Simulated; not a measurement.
# NaRhRb2Bi6, r2SCAN: a self-consistent calculation at fixed positions

Program: an electronic-structure code (development build), plane waves with its own PAW datasets. The cell is a known structure type with other elements put in, then strained and with its atoms displaced. It was generated, and needn't be a real material.

## Input

Lengths are in Å, energies in eV and positions fractional. Keys for the starting density, mixing and convergence are left out.

```yaml
crystal:
  lattice:
    - [-7.7e-05, 4.90769, 4.660933]
    - [4.996234, -0.004619, 4.665475]
    - [5.089624, 5.005623, -0.09801]
  atoms:
    - { symbol: Na, position: [0.51502, 0.505271, 0.502035] }
    - { symbol: Rh, position: [0.005029, 0.015718, 0.994928] }
    - { symbol: Rb, position: [0.228335, 0.241676, 0.263674] }
    - { symbol: Rb, position: [0.744866, 0.747094, 0.760645] }
    - { symbol: Bi, position: [0.766563, 0.237153, 0.226988] }
    - { symbol: Bi, position: [0.224451, 0.7688, 0.241151] }
    - { symbol: Bi, position: [0.244616, 0.740644, 0.764453] }
    - { symbol: Bi, position: [0.756411, 0.242605, 0.770587] }
    - { symbol: Bi, position: [0.240503, 0.247525, 0.762881] }
    - { symbol: Bi, position: [0.765303, 0.775686, 0.221302] }
kpoints:
  mp_grid: { grid: [3, 3, 3], shift: [0.0, 0.5, 0.0] }
magnetization:
  spin_polarized: false
scf:
  occupations: { method: fermi_dirac }
  lower_state_search: "off"
hamiltonian:
  pseudopotentials: { kind: paw }
  xc: r2scan
basis:
  ecutwfc: 500
```

## Result

- Free energy: -88915.8905 eV per cell, -8891.5890 eV per atom (its zero depends on the PAW datasets)
- Energy extrapolated to zero smearing: -88915.7928 eV per cell
- Valence electrons: 134
- k-points at the start of the run: 14
- Spin: not polarised

Electrons near each atom are the smooth valence density's integral over a sphere (radii in Å: Na 1.40, Rh 1.40, Rb 1.40, Bi 1.40). The spheres may overlap, only waves up to 11 Å⁻¹ are summed, and the values aren't ionic charges.

| Atom | Electrons |
|---|---|
| Na 1 | 9.13 |
| Rh 2 | 18.07 |
| Rb 3 | 7.60 |
| Rb 4 | 7.60 |
| Bi 5 | 13.21 |
| Bi 6 | 13.17 |
| Bi 7 | 13.05 |
| Bi 8 | 13.17 |
| Bi 9 | 13.30 |
| Bi 10 | 13.26 |

Long-wave Fourier components of the smooth valence density, as its integral over the cell times exp(-iG·r), in electrons:

| h k l | d, Å | Re | Im |
|---|---|---|---|
| 0 0 1 | 5.768 | 15.0 | 0.75 |
| 0 1 0 | 5.626 | 11.3 | -1.38 |
| 1 0 0 | 5.617 | 13.5 | 0.41 |
| 1 1 1 | 5.612 | 10.9 | -0.34 |
| 0 1 1 | 5.042 | 32.4 | -5.23 |
| 1 0 1 | 4.957 | 32.5 | -0.93 |
| 1 1 0 | 4.711 | 31.9 | -0.94 |
| 1 1 2 | 3.568 | 11.3 | -2.81 |
| 1 -1 0 | 3.503 | 11.1 | 2.06 |
| 1 0 -1 | 3.475 | 11.1 | 4.33 |
| 0 1 -1 | 3.451 | 11.0 | 2.30 |
| 1 2 1 | 3.410 | 10.5 | -3.98 |
| 2 1 1 | 3.380 | 10.6 | -1.27 |
| 0 1 2 | 3.054 | 4.93 | -0.56 |

This state isn't known to be the ground state.
